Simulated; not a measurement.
# Cu4C4O12, PBE +U: a self-consistent calculation at fixed positions

Program: an electronic-structure code (development build), plane waves with its own PAW datasets. The cell is a known structure type with other elements put in, at an estimated volume. It was generated, and needn't be a real material. It carries a charge of +1 e.

## Input

Lengths are in Å, energies in eV and positions fractional. Keys for the starting density, mixing and convergence are left out.

```yaml
crystal:
  lattice:
    - [0.0, 8.18762136, 0.0]
    - [-2.36356438, 1.36460356, 5.17963052]
    - [2.36356438, 1.36460356, 5.17963052]
  atoms:
    - { symbol: Cu, position: [0.0, 0.0, 0.0], spin: 1.0 }
    - { symbol: Cu, position: [0.5, 0.5, 0.5], spin: 1.0 }
    - { symbol: Cu, position: [0.25, 0.25, 0.25], spin: 1.0 }
    - { symbol: Cu, position: [0.75, 0.75, 0.75], spin: 1.0 }
    - { symbol: C, position: [0.375, 0.875, 0.875], spin: 0.0 }
    - { symbol: C, position: [0.875, 0.375, 0.375], spin: 0.0 }
    - { symbol: C, position: [0.125, 0.625, 0.625], spin: 0.0 }
    - { symbol: C, position: [0.625, 0.125, 0.125], spin: 0.0 }
    - { symbol: O, position: [0.375, 0.6006, 0.1494], spin: 0.0 }
    - { symbol: O, position: [0.875, 0.1006, 0.6494], spin: 0.0 }
    - { symbol: O, position: [0.0122, 0.5122, 0.2378], spin: 0.0 }
    - { symbol: O, position: [0.5122, 0.0122, 0.7378], spin: 0.0 }
    - { symbol: O, position: [0.2378, 0.0122, 0.7378], spin: 0.0 }
    - { symbol: O, position: [0.7378, 0.5122, 0.2378], spin: 0.0 }
    - { symbol: O, position: [0.125, 0.8994, 0.3506], spin: 0.0 }
    - { symbol: O, position: [0.625, 0.3994, 0.8506], spin: 0.0 }
    - { symbol: O, position: [0.4878, 0.9878, 0.2622], spin: 0.0 }
    - { symbol: O, position: [0.9878, 0.4878, 0.7622], spin: 0.0 }
    - { symbol: O, position: [0.2622, 0.4878, 0.7622], spin: 0.0 }
    - { symbol: O, position: [0.7622, 0.9878, 0.2622], spin: 0.0 }
kpoints:
  mp_grid: { grid: [3, 4, 4], shift: [0.0, 0.0, 0.0] }
magnetization:
  spin_polarized: true
scf:
  occupations: { method: fermi_dirac }
hamiltonian:
  pseudopotentials: { kind: paw }
  xc: pbe
  hubbard:
    projectors: all-electron-ortho-atomic
    sites: [{ species: Cu, l: d, u_eff: 1.65 }]
total_charge: 1
basis:
  ecutwfc: 420
```

## Result

- Free energy: -34308.6672 eV per cell, -1715.4334 eV per atom (its zero depends on the PAW datasets)
- Energy extrapolated to zero smearing: -34308.5392 eV per cell
- Valence electrons: 163
- k-points at the start of the run: 17
- Spin: collinear
- Total spin moment of the cell: about 4.8 μB

Electrons near each atom are the smooth valence density's integral over a sphere (radii in Å: Cu 1.40, C 1.06, O 0.95). The spheres may overlap, only waves up to 11 Å⁻¹ are summed, and the values aren't ionic charges. The spin moments are the program's own, from other spheres that don't overlap.

| Atom | Electrons | Spin moment, μB |
|---|---|---|
| Cu 1 | 18.26 | 0.67 |
| Cu 2 | 18.26 | 0.67 |
| Cu 3 | 18.26 | 0.67 |
| Cu 4 | 18.26 | 0.67 |
| C 5 | 5.81 | -0.01 |
| C 6 | 5.81 | -0.01 |
| C 7 | 5.81 | -0.01 |
| C 8 | 5.81 | -0.01 |
| O 9 | 5.87 | 0.12 |
| O 10 | 5.87 | 0.12 |
| O 11 | 5.87 | 0.12 |
| O 12 | 5.87 | 0.12 |
| O 13 | 5.87 | 0.12 |
| O 14 | 5.87 | 0.12 |
| O 15 | 5.87 | 0.12 |
| O 16 | 5.87 | 0.12 |
| O 17 | 5.87 | 0.12 |
| O 18 | 5.87 | 0.12 |
| O 19 | 5.87 | 0.12 |
| O 20 | 5.87 | 0.12 |

Long-wave Fourier components of the smooth valence density, as the integral over the cell of the density times exp(-iG·r), in electrons:

| h k l | d, Å | Re | Im |
|---|---|---|---|
| 1 0 -1 | 3.622 | 38.8 | 0.00 |
| 1 -1 0 | 3.622 | 38.8 | 0.00 |
| 2 1 1 | 3.622 | 38.8 | 0.00 |
| 1 2 1 | 2.818 | 75.1 | 0.00 |
| 1 1 2 | 2.818 | 75.1 | 0.00 |
| 2 -1 -1 | 2.818 | 75.1 | 0.00 |
| 0 2 2 | 2.590 | -0.70 | 0.00 |
| 0 1 -1 | 2.364 | 38.4 | 0.00 |
| 3 0 1 | 2.364 | 38.4 | 0.00 |
| 3 1 0 | 2.364 | 38.4 | 0.00 |
| 0 0 2 | 2.150 | -30.1 | 0.00 |
| 0 2 0 | 2.150 | 30.1 | 0.00 |
| 3 0 -1 | 2.150 | 30.1 | 0.00 |
| 3 1 2 | 2.150 | 30.1 | 0.00 |

This state isn't known to be the ground state.
